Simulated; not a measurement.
# Pt4Sr2, a composed functional: a self-consistent calculation at fixed positions

Program: an electronic-structure code (development build), plane waves with its own PAW datasets. The cell is a crystal's, with a point defect. It was generated, and needn't be a real material.

## Input

Lengths are in Å, energies in eV and positions fractional. Keys for the starting density, mixing and convergence are left out.

```yaml
crystal:
  lattice:
    - [-0.002269, 3.915404, 3.905565]
    - [3.914794, 0.013434, 3.889862]
    - [3.930778, 3.915686, -0.002551]
  atoms:
    - { symbol: Pt, position: [0.000874, 0.000206, 0.000323] }
    - { symbol: Sr, position: [0.248624, 0.252877, 0.24932] }
    - { symbol: Sr, position: [0.62226, 0.628783, 0.622227] }
    - { symbol: Pt, position: [0.125345, 0.620212, 0.632647] }
    - { symbol: Pt, position: [0.625688, 0.618957, 0.131405] }
    - { symbol: Pt, position: [0.620915, 0.122587, 0.622563] }
kpoints:
  mp_grid: { grid: [4, 4, 4], shift: [0.0, 0.0, 0.5] }
magnetization:
  spin_polarized: false
scf:
  occupations: { method: gaussian, width: 0.0788 }
  lower_state_search: "off"
hamiltonian:
  pseudopotentials: { kind: paw }
  xc: { exchange: pbe, correlation: pbe }
basis:
  ecutwfc: 420
```

## Result

- Free energy: -57182.2453 eV per cell, -9530.3742 eV per atom (its zero depends on the PAW datasets)
- Energy extrapolated to zero smearing: -57182.2416 eV per cell
- Valence electrons: 92
- k-points at the start of the run: 32
- Spin: not polarised

Electrons near each atom are the smooth valence density's integral over a sphere (radii in Å: Pt 1.40, Sr 1.40). The spheres may overlap, only waves up to 11 Å⁻¹ are summed, and the values aren't ionic charges.

| Atom | Electrons |
|---|---|
| Pt 1 | 16.73 |
| Sr 2 | 8.14 |
| Sr 3 | 8.51 |
| Pt 4 | 17.01 |
| Pt 5 | 17.01 |
| Pt 6 | 17.02 |

Long-wave Fourier components of the smooth valence density, as its integral over the cell times exp(-iG·r), in electrons:

| h k l | d, Å | Re | Im |
|---|---|---|---|
| 0 0 1 | 4.523 | -0.72 | 7.97 |
| 1 0 0 | 4.522 | -0.84 | 7.75 |
| 1 1 1 | 4.519 | -10.9 | -19.1 |
| 0 1 0 | 4.498 | -1.10 | 7.69 |
| 0 1 1 | 3.924 | 6.63 | 7.20 |
| 1 0 1 | 3.909 | 9.30 | 6.96 |
| 1 1 0 | 3.899 | 6.77 | 7.13 |
| 1 1 2 | 2.774 | 20.0 | 0.35 |
| 1 0 -1 | 2.772 | 8.37 | -0.74 |
| 2 1 1 | 2.765 | 19.9 | 0.77 |
| 1 -1 0 | 2.764 | 8.34 | 0.03 |
| 1 2 1 | 2.759 | 20.0 | -0.37 |
| 0 1 -1 | 2.756 | 8.27 | -0.26 |
| 0 1 2 | 2.369 | 17.5 | 10.6 |

This state isn't known to be the ground state.
